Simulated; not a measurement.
# Th2C4, a composed functional: a self-consistent calculation at fixed positions

Program: an electronic-structure code (development build), plane waves with its own PAW datasets. The cell is strained, with displaced atoms. It was generated, and needn't be a real material.

## Input

Lengths are in Å, energies in eV and positions fractional. Keys for the starting density, mixing and convergence are left out.

```yaml
crystal:
  lattice:
    - [3.224003, 2.040476, -0.0645]
    - [3.314359, -2.179632, -0.124617]
    - [1.773384, -0.124068, -6.52311]
  atoms:
    - { symbol: Th, position: [0.209572, 0.805514, 0.75426] }
    - { symbol: Th, position: [0.802462, 0.19678, 0.255411] }
    - { symbol: C, position: [0.393295, 0.173862, 0.921604] }
    - { symbol: C, position: [0.834095, 0.573407, 0.582549] }
    - { symbol: C, position: [0.570377, 0.854483, 0.079887] }
    - { symbol: C, position: [0.175619, 0.412191, 0.417477] }
kpoints:
  mp_grid: { grid: [3, 3, 2], shift: [0, 0, 0] }
magnetization:
  spin_polarized: false
scf:
  occupations: { method: fermi_dirac }
hamiltonian:
  pseudopotentials: { kind: paw }
  xc:
    exchange: pbe
    correlation: pbe
    exx: { coeff: 0.34, omega: 0.21 }
basis:
  ecutwfc: 420
```

## Result

The hybrid ran on the mesh above. Its free energy and density were then corrected to a 5×5×3 mesh, by adding the change that a PBE run showed between the two meshes.

- Free energy: -27476.8371 eV per cell, -4579.4728 eV per atom (its zero depends on the PAW datasets)
- Valence electrons: 40
- k-points at the start of the run: 10
- Spin: not polarised

Electrons near each atom are the smooth valence density's integral over a sphere (radii in Å: Th 1.40, C 1.06). The spheres may overlap, only waves up to 11 Å⁻¹ are summed, and the values aren't ionic charges.

| Atom | Electrons |
|---|---|
| Th 1 | 8.68 |
| Th 2 | 8.66 |
| C 3 | 4.07 |
| C 4 | 3.93 |
| C 5 | 4.02 |
| C 6 | 3.97 |

Long-wave Fourier components of the smooth valence density, as the integral over the cell of the density times exp(-iG·r), in electrons:

| h k l | d, Å | Re | Im |
|---|---|---|---|
| 0 0 1 | 6.467 | -0.02 | -0.03 |
| 0 1 0 | 3.552 | 1.38 | -0.52 |
| 1 0 0 | 3.443 | 0.64 | -0.72 |
| 0 1 1 | 3.392 | -1.73 | 0.02 |
| 0 0 2 | 3.234 | -3.63 | 0.52 |
| 1 0 1 | 3.229 | 1.70 | -0.71 |
| 1 1 1 | 3.203 | 0.42 | -0.05 |
| 1 1 0 | 3.128 | -0.41 | -0.55 |
| 0 1 -1 | 2.894 | 11.3 | 0.35 |
| 1 0 -1 | 2.879 | -10.8 | -0.50 |
| 1 1 2 | 2.667 | -13.0 | 0.50 |
| 0 1 2 | 2.650 | 2.30 | -0.27 |
| 1 1 -1 | 2.543 | -0.77 | -0.03 |
| 1 0 2 | 2.538 | 2.42 | 0.04 |

This state isn't known to be the ground state.
